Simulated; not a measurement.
# Sn2Lu2Pd2, PBE: a self-consistent calculation at fixed positions

Program: an electronic-structure code (development build), plane waves with its own PAW datasets. The cell is a known structure type with other elements put in, at an estimated volume. It was generated, and needn't be a real material.

## Input

Lengths are in Å, energies in eV and positions fractional. Keys for the starting density, mixing and convergence are left out.

```yaml
crystal:
  lattice:
    - [4.450345, 0.0, 0.0]
    - [-2.225172, 3.854115, 0.0]
    - [0.0, 0.0, 7.232179]
  atoms:
    - { symbol: Sn, position: [0.3333, 0.6667, 0.2886] }
    - { symbol: Sn, position: [0.6666, 0.3333, 0.7886] }
    - { symbol: Lu, position: [0.0, 0.0, 0.9941] }
    - { symbol: Lu, position: [0.0, 0.0, 0.4941] }
    - { symbol: Pd, position: [0.3333, 0.6667, 0.7] }
    - { symbol: Pd, position: [0.6666, 0.3333, 0.2] }
kpoints:
  mp_grid: { grid: [5, 5, 3], shift: [0.0, 0.0, 0.5] }
magnetization:
  spin_polarized: false
scf:
  occupations: { method: gaussian, width: 0.0316 }
  lower_state_search: "off"
hamiltonian:
  pseudopotentials: { kind: paw }
  xc: pbe
basis:
  ecutwfc: 420
```

## Result

- Free energy: -55463.4716 eV per cell, -9243.9119 eV per atom (its zero depends on the PAW datasets)
- Energy extrapolated to zero smearing: -55463.4695 eV per cell
- Valence electrons: 114
- k-points at the start of the run: 24
- Spin: not polarised

Electrons near each atom are the smooth valence density's integral over a sphere (radii in Å: Sn 1.40, Lu 1.40, Pd 1.40). The spheres may overlap, only waves up to 11 Å⁻¹ are summed, and the values aren't ionic charges.

| Atom | Electrons |
|---|---|
| Sn 1 | 12.53 |
| Sn 2 | 12.53 |
| Lu 3 | 22.88 |
| Lu 4 | 22.88 |
| Pd 5 | 17.45 |
| Pd 6 | 17.45 |

Long-wave Fourier components of the smooth valence density, as the integral over the cell of the density times exp(-iG·r), in electrons:

| h k l | d, Å | Re | Im |
|---|---|---|---|
| 0 1 0 | 3.854 | 15.3 | 0.00 |
| 1 -1 0 | 3.854 | 15.3 | -0.01 |
| 1 0 0 | 3.854 | 15.3 | -0.01 |
| 0 0 2 | 3.616 | -0.41 | -3.94 |
| 0 1 1 | 3.401 | -5.84 | -10.6 |
| 0 1 -1 | 3.401 | 5.84 | -10.6 |
| 1 0 1 | 3.401 | 5.84 | 10.6 |
| 1 0 -1 | 3.401 | -5.84 | 10.6 |
| 1 -1 1 | 3.401 | -5.84 | -10.6 |
| 1 -1 -1 | 3.401 | 5.84 | -10.6 |
| 0 1 2 | 2.637 | 46.2 | 5.04 |
| 0 1 -2 | 2.637 | 46.2 | -5.04 |
| 1 0 2 | 2.637 | 46.2 | 5.05 |
| 1 0 -2 | 2.637 | 46.3 | -5.04 |

This state isn't known to be the ground state.
